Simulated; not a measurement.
# MoP2Se2, a composed functional: a self-consistent calculation at fixed positions

Program: an electronic-structure code (development build), plane waves with its own PAW datasets. The cell is a crystal's, with a point defect. It was generated, and needn't be a real material.

## Input

Lengths are in Å, energies in eV and positions fractional. Keys for the starting density, mixing and convergence are left out.

```yaml
crystal:
  lattice:
    - [0.0194, 0.001242, 4.664986]
    - [3.368595, 0.007466, 0.013931]
    - [1.687892, 5.961991, -2.32394]
  atoms:
    - { symbol: Mo, position: [0.596685, 0.916114, 0.267583] }
    - { symbol: P, position: [0.260349, 0.473858, 0.066866] }
    - { symbol: P, position: [0.749822, 0.429288, 0.994205] }
    - { symbol: Se, position: [0.248228, 0.779324, 0.411765] }
    - { symbol: Se, position: [0.742987, 0.239008, 0.538825] }
kpoints:
  mp_grid: { grid: [4, 6, 3], shift: [0.0, 0.0, 0.5] }
magnetization:
  spin_polarized: false
scf:
  occupations: { method: cold, width: 0.0172 }
  lower_state_search: "off"
hamiltonian:
  pseudopotentials: { kind: paw }
  xc: { exchange: r2scan, correlation: pbesol }
basis:
  ecutwfc: 500
```

## Result

- Free energy: -17462.5170 eV per cell, -3492.5034 eV per atom (its zero depends on the PAW datasets)
- Energy extrapolated to zero smearing: -17462.5170 eV per cell
- Valence electrons: 56
- k-points at the start of the run: 38
- Spin: not polarised

Electrons near each atom are the smooth valence density's integral over a sphere (radii in Å: Mo 1.40, P 1.39, Se 1.40). The spheres may overlap, only waves up to 11 Å⁻¹ are summed, and the values aren't ionic charges.

| Atom | Electrons |
|---|---|
| Mo 1 | 13.57 |
| P 2 | 4.94 |
| P 3 | 4.49 |
| Se 4 | 15.43 |
| Se 5 | 15.43 |

Long-wave Fourier components of the smooth valence density, as its integral over the cell times exp(-iG·r), in electrons:

| h k l | d, Å | Re | Im |
|---|---|---|---|
| 0 0 1 | 5.959 | -20.0 | -17.1 |
| 1 0 0 | 4.345 | -9.17 | 5.85 |
| 1 0 -1 | 4.343 | 6.65 | -10.2 |
| 0 1 1 | 3.245 | 5.67 | -7.45 |
| 0 1 0 | 3.238 | 6.36 | 2.77 |
| 1 0 1 | 3.025 | -3.88 | 4.56 |
| 1 0 -2 | 3.024 | -6.55 | 2.06 |
| 0 0 2 | 2.979 | 9.63 | 5.11 |
| 1 1 0 | 2.742 | 13.7 | 0.06 |
| 1 -1 -1 | 2.720 | 12.8 | -4.97 |
| 0 1 2 | 2.575 | -19.9 | -4.78 |
| 0 1 -1 | 2.564 | -15.2 | 6.22 |
| 1 1 1 | 2.494 | -16.3 | 3.90 |
| 1 1 -1 | 2.487 | -16.0 | -3.20 |

This state isn't known to be the ground state.
